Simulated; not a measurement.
# Se4Al2Zn, PBE: a self-consistent calculation at fixed positions

Program: an electronic-structure code (development build), plane waves with its own PAW datasets. The cell is a known structure type with other elements put in, at an estimated volume. It was generated, and needn't be a real material.

## Input

Lengths are in Å, energies in eV and positions fractional. Keys for the starting density, mixing and convergence are left out.

```yaml
crystal:
  lattice:
    - [0.0, 5.589223, 0.0]
    - [5.589223, 0.0, 0.0]
    - [2.794612, 2.794612, -5.193397]
  atoms:
    - { symbol: Se, position: [0.405, 0.405, 0.73] }
    - { symbol: Se, position: [0.595, 0.135, 0.27] }
    - { symbol: Se, position: [0.865, 0.865, 0.73] }
    - { symbol: Se, position: [0.135, 0.595, 0.27] }
    - { symbol: Al, position: [0.75, 0.25, 0.5] }
    - { symbol: Al, position: [0.5, 0.5, 0.0] }
    - { symbol: Zn, position: [0.0, 0.0, 0.0] }
kpoints:
  mp_grid: { grid: [4, 4, 4], shift: [0.0, 0.0, 0.0] }
magnetization:
  spin_polarized: false
scf:
  occupations: { method: fermi_dirac }
  lower_state_search: "off"
hamiltonian:
  pseudopotentials: { kind: paw }
  xc: pbe
basis:
  ecutwfc: 420
```

## Result

- Free energy: -26275.5796 eV per cell, -3753.6542 eV per atom (its zero depends on the PAW datasets)
- Energy extrapolated to zero smearing: -26275.5796 eV per cell
- Valence electrons: 82
- k-points at the start of the run: 14
- Spin: not polarised

Electrons near each atom are the smooth valence density's integral over a sphere (radii in Å: Se 1.40, Al 1.40, Zn 1.40). The spheres may overlap, only waves up to 11 Å⁻¹ are summed, and the values aren't ionic charges.

| Atom | Electrons |
|---|---|
| Se 1 | 15.23 |
| Se 2 | 15.23 |
| Se 3 | 15.23 |
| Se 4 | 15.23 |
| Al 5 | 2.57 |
| Al 6 | 2.60 |
| Zn 7 | 11.12 |

Long-wave Fourier components of the smooth valence density, as its integral over the cell times exp(-iG·r), in electrons:

| h k l | d, Å | Re | Im |
|---|---|---|---|
| 0 0 1 | 5.193 | 3.40 | 0.00 |
| 0 1 0 | 4.922 | 4.12 | -1.51 |
| 1 0 0 | 4.922 | 4.12 | 1.51 |
| 0 1 1 | 4.922 | 4.12 | 1.51 |
| 1 0 1 | 4.922 | 4.12 | -1.51 |
| 1 1 1 | 3.952 | 10.2 | 0.00 |
| 1 -1 0 | 3.952 | 10.2 | 0.00 |
| 1 1 0 | 3.145 | 9.68 | 44.0 |
| 1 1 2 | 3.145 | 9.68 | -44.0 |
| 1 -1 1 | 3.145 | 9.68 | 44.0 |
| 1 -1 -1 | 3.145 | 9.68 | -44.0 |
| 0 1 2 | 2.943 | 12.4 | -0.31 |
| 0 1 -1 | 2.943 | 12.4 | 0.31 |
| 1 0 2 | 2.943 | 12.4 | 0.31 |

This state isn't known to be the ground state.
